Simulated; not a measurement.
# Cl8Pa2, PBE: a self-consistent calculation at fixed positions

Program: an electronic-structure code (development build), plane waves with its own PAW datasets. The cell is a known structure type with other elements put in, at an estimated volume. It was generated, and needn't be a real material.

## Input

Lengths are in Å, energies in eV and positions fractional. Keys for the starting density, mixing and convergence are left out.

```yaml
crystal:
  lattice:
    - [-4.254663, 4.254663, 3.836623]
    - [4.254663, -4.254663, 3.836623]
    - [4.254663, 4.254663, -3.836623]
  atoms:
    - { symbol: Cl, position: [0.361, 0.804, 0.557] }
    - { symbol: Cl, position: [0.804, 0.747, 0.443] }
    - { symbol: Cl, position: [0.747, 0.804, 0.943] }
    - { symbol: Cl, position: [0.804, 0.361, 0.057] }
    - { symbol: Cl, position: [0.639, 0.196, 0.443] }
    - { symbol: Cl, position: [0.196, 0.639, 0.943] }
    - { symbol: Cl, position: [0.253, 0.196, 0.057] }
    - { symbol: Cl, position: [0.196, 0.253, 0.557] }
    - { symbol: Pa, position: [0.125, 0.875, 0.25] }
    - { symbol: Pa, position: [0.875, 0.125, 0.75] }
kpoints:
  mp_grid: { grid: [3, 3, 3], shift: [0.0, 0.0, 0.0] }
magnetization:
  spin_polarized: false
scf:
  occupations: { method: fermi_dirac }
  lower_state_search: "off"
hamiltonian:
  pseudopotentials: { kind: paw }
  xc: pbe
basis:
  ecutwfc: 420
```

## Result

- Free energy: -35950.2320 eV per cell, -3595.0232 eV per atom (its zero depends on the PAW datasets)
- Energy extrapolated to zero smearing: -35949.9389 eV per cell
- Valence electrons: 82
- k-points at the start of the run: 6
- Spin: not polarised

Electrons near each atom are the smooth valence density's integral over a sphere (radii in Å: Cl 1.28, Pa 1.40). The spheres may overlap, only waves up to 11 Å⁻¹ are summed, and the values aren't ionic charges.

| Atom | Electrons |
|---|---|
| Cl 1 | 6.24 |
| Cl 2 | 6.24 |
| Cl 3 | 6.24 |
| Cl 4 | 6.24 |
| Cl 5 | 6.24 |
| Cl 6 | 6.24 |
| Cl 7 | 6.24 |
| Cl 8 | 6.24 |
| Pa 9 | 9.60 |
| Pa 10 | 9.60 |

Long-wave Fourier components of the smooth valence density, as its integral over the cell times exp(-iG·r), in electrons:

| h k l | d, Å | Re | Im |
|---|---|---|---|
| 0 1 0 | 5.699 | 13.1 | 0.00 |
| 0 1 -1 | 5.699 | -13.1 | 0.00 |
| 1 0 0 | 5.699 | 13.1 | 0.00 |
| 1 0 -1 | 5.699 | 13.1 | 0.00 |
| 1 -1 1 | 4.255 | -19.4 | 0.00 |
| 1 -1 -1 | 4.255 | 19.4 | 0.00 |
| 0 1 1 | 3.409 | -1.49 | 0.00 |
| 0 1 -2 | 3.409 | 1.49 | 0.00 |
| 1 0 1 | 3.409 | 1.49 | 0.00 |
| 1 0 -2 | 3.409 | 1.49 | 0.00 |
| 1 -2 0 | 3.409 | 1.49 | 0.00 |
| 1 -2 1 | 3.409 | 1.49 | 0.00 |
| 2 -1 0 | 3.409 | 1.49 | 0.00 |
| 2 -1 -1 | 3.409 | -1.49 | 0.00 |

This state isn't known to be the ground state.
